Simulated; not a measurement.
# Sb2Bi4S8, r2SCAN: a self-consistent calculation at fixed positions

Program: an electronic-structure code (development build), plane waves with its own PAW datasets. The cell is a known structure type with other elements put in, then strained and with its atoms displaced. It was generated, and needn't be a real material.

## Input

Lengths are in Å, energies in eV and positions fractional. Keys for the starting density, mixing and convergence are left out.

```yaml
crystal:
  lattice:
    - [-0.095057, 4.056715, -0.021325]
    - [7.206996, -2.19424, 0.030628]
    - [-0.546035, 2.103821, -12.549018]
  atoms:
    - { symbol: Sb, position: [0.998406, 0.986517, 0.995807] }
    - { symbol: Sb, position: [0.002591, 0.475766, 0.510734] }
    - { symbol: Bi, position: [0.243061, 0.071225, 0.636417] }
    - { symbol: Bi, position: [0.824278, 0.89029, 0.349137] }
    - { symbol: Bi, position: [0.338657, 0.564668, 0.867866] }
    - { symbol: Bi, position: [0.710826, 0.438075, 0.119788] }
    - { symbol: S, position: [0.671597, 0.307448, 0.951212] }
    - { symbol: S, position: [0.370816, 0.686525, 0.035107] }
    - { symbol: S, position: [0.029465, 0.829484, 0.828901] }
    - { symbol: S, position: [0.024287, 0.201012, 0.163448] }
    - { symbol: S, position: [0.703853, 0.824723, 0.554743] }
    - { symbol: S, position: [0.331743, 0.194497, 0.434127] }
    - { symbol: S, position: [0.844119, 0.358996, 0.670798] }
    - { symbol: S, position: [0.182141, 0.660334, 0.310616] }
kpoints:
  mp_grid: { grid: [5, 3, 2], shift: [0.5, 0.0, 0.0] }
magnetization:
  spin_polarized: false
scf:
  occupations: { method: cold, width: 0.0973 }
  lower_state_search: "off"
hamiltonian:
  pseudopotentials: { kind: paw }
  xc: r2scan
basis:
  ecutwfc: 500
```

## Result

- Free energy: -69889.0585 eV per cell, -4992.0756 eV per atom (its zero depends on the PAW datasets)
- Energy extrapolated to zero smearing: -69889.0558 eV per cell
- Valence electrons: 138
- k-points at the start of the run: 16
- Spin: not polarised

Electrons near each atom are the smooth valence density's integral over a sphere (radii in Å: Sb 1.40, Bi 1.40, S 1.32). The spheres may overlap, only waves up to 11 Å⁻¹ are summed, and the values aren't ionic charges.

| Atom | Electrons |
|---|---|
| Sb 1 | 13.03 |
| Sb 2 | 13.03 |
| Bi 3 | 12.62 |
| Bi 4 | 12.68 |
| Bi 5 | 12.85 |
| Bi 6 | 12.85 |
| S 7 | 5.44 |
| S 8 | 5.52 |
| S 9 | 5.41 |
| S 10 | 5.35 |
| S 11 | 5.25 |
| S 12 | 5.20 |
| S 13 | 5.48 |
| S 14 | 5.31 |

Long-wave Fourier components of the smooth valence density, as its integral over the cell times exp(-iG·r), in electrons:

| h k l | d, Å | Re | Im |
|---|---|---|---|
| 0 0 1 | 12.536 | 3.64 | 1.24 |
| 0 1 0 | 7.147 | -3.87 | 1.59 |
| 0 1 -1 | 6.325 | -8.63 | 1.77 |
| 0 0 2 | 6.268 | 23.9 | -1.31 |
| 0 1 1 | 6.099 | -4.32 | 1.91 |
| 0 1 -2 | 4.814 | 20.7 | -4.95 |
| 0 1 2 | 4.617 | -25.1 | -2.02 |
| 0 0 3 | 4.179 | 5.88 | 5.03 |
| 1 -1 1 | 3.913 | 10.8 | -1.67 |
| 1 -1 0 | 3.887 | 10.3 | -3.37 |
| 1 0 0 | 3.809 | 21.8 | -0.59 |
| 1 0 1 | 3.808 | 9.78 | -1.48 |
| 0 1 -3 | 3.676 | 40.1 | 2.20 |
| 1 -1 2 | 3.600 | -18.5 | 8.02 |

This state isn't known to be the ground state.
